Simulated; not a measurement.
# Sr2RuO3, PBE: a self-consistent calculation at fixed positions

Program: an electronic-structure code (development build), plane waves with its own PAW datasets. The cell is a crystal's, with a point defect. It was generated, and needn't be a real material.

## Input

Lengths are in Å, energies in eV and positions fractional. Keys for the starting density, mixing and convergence are left out.

```yaml
crystal:
  lattice:
    - [0.006626, 3.844476, 0.023486]
    - [3.842649, 0.006626, -0.010874]
    - [1.942477, 1.887018, -6.296654]
  atoms:
    - { symbol: Sr, position: [0.343303, 0.362115, 0.297699] }
    - { symbol: Sr, position: [0.659678, 0.644846, 0.700428] }
    - { symbol: Ru, position: [0.987654, 0.990915, 0.990536] }
    - { symbol: O, position: [0.986395, 0.513813, 0.006782] }
    - { symbol: O, position: [0.148739, 0.182137, 0.664556] }
    - { symbol: O, position: [0.835026, 0.850336, 0.329083] }
kpoints:
  mp_grid: { grid: [5, 5, 3], shift: [0.5, 0.5, 0.5] }
magnetization:
  spin_polarized: false
scf:
  occupations: { method: fermi_dirac }
  lower_state_search: "off"
hamiltonian:
  pseudopotentials: { kind: paw }
  xc: pbe
basis:
  ecutwfc: 420
```

## Result

- Free energy: -14673.6319 eV per cell, -2445.6053 eV per atom (its zero depends on the PAW datasets)
- Energy extrapolated to zero smearing: -14673.5575 eV per cell
- Valence electrons: 54
- k-points at the start of the run: 38
- Spin: not polarised

Electrons near each atom are the smooth valence density's integral over a sphere (radii in Å: Sr 1.40, Ru 1.40, O 0.95). The spheres may overlap, only waves up to 11 Å⁻¹ are summed, and the values aren't ionic charges.

| Atom | Electrons |
|---|---|
| Sr 1 | 8.14 |
| Sr 2 | 8.14 |
| Ru 3 | 15.60 |
| O 4 | 5.77 |
| O 5 | 5.65 |
| O 6 | 5.63 |

Long-wave Fourier components of the smooth valence density, as its integral over the cell times exp(-iG·r), in electrons:

| h k l | d, Å | Re | Im |
|---|---|---|---|
| 0 0 1 | 6.303 | 9.17 | 0.43 |
| 1 0 0 | 3.690 | 15.3 | 1.66 |
| 0 1 1 | 3.681 | 5.06 | 1.64 |
| 0 1 0 | 3.670 | 4.18 | 0.71 |
| 1 0 1 | 3.665 | 13.1 | 2.07 |
| 0 0 2 | 3.151 | 1.71 | 0.55 |
| 1 0 -1 | 2.854 | 13.0 | 0.32 |
| 0 1 2 | 2.844 | 4.53 | 2.84 |
| 0 1 -1 | 2.828 | 4.33 | 1.01 |
| 1 0 2 | 2.819 | 12.4 | 0.99 |
| 1 1 1 | 2.723 | 21.1 | 1.39 |
| 1 -1 0 | 2.713 | 21.0 | 0.85 |
| 1 1 0 | 2.503 | -1.80 | 1.32 |
| 1 -1 -1 | 2.503 | -2.31 | -1.64 |

This state isn't known to be the ground state.
